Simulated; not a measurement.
# Se2Na2Cu2, a composed functional: a self-consistent calculation at fixed positions

Program: an electronic-structure code (development build), plane waves with its own PAW datasets. The cell matches entry 7221370 of the Crystallography Open Database, at 1.026 times its volume per atom.

## Input

Lengths are in Å, energies in eV and positions fractional. Keys for the starting density, mixing and convergence are left out.

```yaml
crystal:
  lattice:
    - [4.134687, 0.0, 0.0]
    - [0.0, 4.134687, 0.0]
    - [0.0, 0.0, 6.877698]
  atoms:
    - { symbol: Se, position: [0.25, 0.25, 0.723] }
    - { symbol: Se, position: [0.75, 0.75, 0.277] }
    - { symbol: Na, position: [0.25, 0.25, 0.151] }
    - { symbol: Na, position: [0.75, 0.75, 0.849] }
    - { symbol: Cu, position: [0.75, 0.25, 0.5], spin: 1.0 }
    - { symbol: Cu, position: [0.25, 0.75, 0.5], spin: 1.0 }
kpoints:
  mp_grid: { grid: [3, 3, 2], shift: [0, 0, 0] }
magnetization:
  spin_polarized: true
scf:
  occupations: { method: methfessel_paxton, width: 0.1066 }
hamiltonian:
  pseudopotentials: { kind: paw }
  xc:
    exchange: pbe
    correlation: pbe
    exx: { coeff: 0.188, omega: 0.11 }
basis:
  ecutwfc: 420
```

## Result

The hybrid ran on the mesh above. Its free energy and density were then corrected to a 4×4×3 mesh, by adding the change that a PBE run showed between the two meshes.

- Free energy: -27166.4454 eV per cell, -4527.7409 eV per atom (its zero depends on the PAW datasets)
- Valence electrons: 88
- k-points at the start of the run: 6
- Spin: collinear, with every site's spin moment under 0.01 μB

Electrons near each atom are the smooth valence density's integral over a sphere (radii in Å: Se 1.40, Na 1.40, Cu 1.40). The spheres may overlap, only waves up to 11 Å⁻¹ are summed, and the values aren't ionic charges.

| Atom | Electrons |
|---|---|
| Se 1 | 15.18 |
| Se 2 | 15.18 |
| Na 3 | 8.31 |
| Na 4 | 8.31 |
| Cu 5 | 18.46 |
| Cu 6 | 18.46 |

Long-wave Fourier components of the smooth valence density, as its integral over the cell times exp(-iG·r), in electrons:

| h k l | d, Å | Re | Im |
|---|---|---|---|
| 0 0 1 | 6.878 | -31.3 | 0.00 |
| 0 1 1 | 3.544 | 12.3 | 0.00 |
| 0 1 -1 | 3.544 | -12.3 | 0.00 |
| 1 0 1 | 3.544 | 12.3 | 0.00 |
| 1 0 -1 | 3.544 | -12.3 | 0.00 |
| 0 0 2 | 3.439 | 3.89 | 0.00 |
| 1 1 0 | 2.924 | -5.68 | 0.00 |
| 1 -1 0 | 2.924 | 5.68 | 0.00 |
| 1 1 1 | 2.691 | -31.8 | 0.00 |
| 1 1 -1 | 2.691 | -31.8 | 0.00 |
| 1 -1 1 | 2.691 | 31.8 | 0.00 |
| 1 -1 -1 | 2.691 | 31.8 | 0.00 |
| 0 1 2 | 2.644 | -18.4 | 0.00 |
| 0 1 -2 | 2.644 | 18.4 | 0.00 |

This state isn't known to be the ground state.
